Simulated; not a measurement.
# Be3F6, LDA: a self-consistent calculation at fixed positions

Program: an electronic-structure code (development build), plane waves with its own PAW datasets. The cell matches entry 1531931 of the Crystallography Open Database, at 1.012 times its volume per atom.

## Input

Lengths are in Å, energies in eV and positions fractional. Keys for the starting density, mixing and convergence are left out.

```yaml
crystal:
  lattice:
    - [4.91948097, 0.0, 0.0]
    - [-2.45974049, 4.260391, 0.0]
    - [0.0, 0.0, 5.40138931]
  atoms:
    - { symbol: Be, position: [0.5, 0.0, 0.0] }
    - { symbol: Be, position: [0.5, 0.5, 0.33333] }
    - { symbol: Be, position: [0.0, 0.5, 0.66667] }
    - { symbol: F, position: [0.211, 0.422, 0.5] }
    - { symbol: F, position: [0.789, 0.211, 0.83333] }
    - { symbol: F, position: [0.578, 0.789, 0.16667] }
    - { symbol: F, position: [0.789, 0.578, 0.5] }
    - { symbol: F, position: [0.211, 0.789, 0.83333] }
    - { symbol: F, position: [0.422, 0.211, 0.16667] }
kpoints:
  mp_grid: { grid: [4, 4, 4], shift: [0.0, 0.0, 0.5] }
magnetization:
  spin_polarized: false
scf:
  occupations: { method: fermi_dirac, width: 0.0381 }
  lower_state_search: "off"
hamiltonian:
  pseudopotentials: { kind: paw }
  xc: lda
basis:
  ecutwfc: 420
```

## Result

- Free energy: -5039.8387 eV per cell, -559.9821 eV per atom (its zero depends on the PAW datasets)
- Energy extrapolated to zero smearing: -5039.8387 eV per cell
- Valence electrons: 48
- k-points at the start of the run: 8
- Spin: not polarised

Electrons near each atom are the smooth valence density's integral over a sphere (radii in Å: Be 1.31, F 0.96). The spheres may overlap, only waves up to 11 Å⁻¹ are summed, and the values aren't ionic charges.

| Atom | Electrons |
|---|---|
| Be 1 | 5.53 |
| Be 2 | 5.53 |
| Be 3 | 5.53 |
| F 4 | 6.80 |
| F 5 | 6.80 |
| F 6 | 6.80 |
| F 7 | 6.80 |
| F 8 | 6.80 |
| F 9 | 6.80 |

Long-wave Fourier components of the smooth valence density, as its integral over the cell times exp(-iG·r), in electrons:

| h k l | d, Å | Re | Im |
|---|---|---|---|
| 0 1 0 | 4.260 | -5.79 | 0.00 |
| 1 0 0 | 4.260 | -5.79 | 0.00 |
| 1 -1 0 | 4.260 | -5.79 | 0.00 |
| 0 1 1 | 3.345 | 14.1 | 0.00 |
| 0 1 -1 | 3.345 | 14.1 | 0.00 |
| 1 0 1 | 3.345 | -7.05 | 12.2 |
| 1 0 -1 | 3.345 | -7.05 | -12.2 |
| 1 -1 1 | 3.345 | -7.05 | -12.2 |
| 1 -1 -1 | 3.345 | -7.05 | 12.2 |
| 1 1 0 | 2.460 | -3.45 | 0.00 |
| 1 -2 0 | 2.460 | -3.45 | 0.00 |
| 2 -1 0 | 2.460 | -3.45 | 0.00 |
| 0 1 2 | 2.281 | -9.91 | 0.00 |
| 0 1 -2 | 2.281 | -9.91 | 0.00 |

This state isn't known to be the ground state.
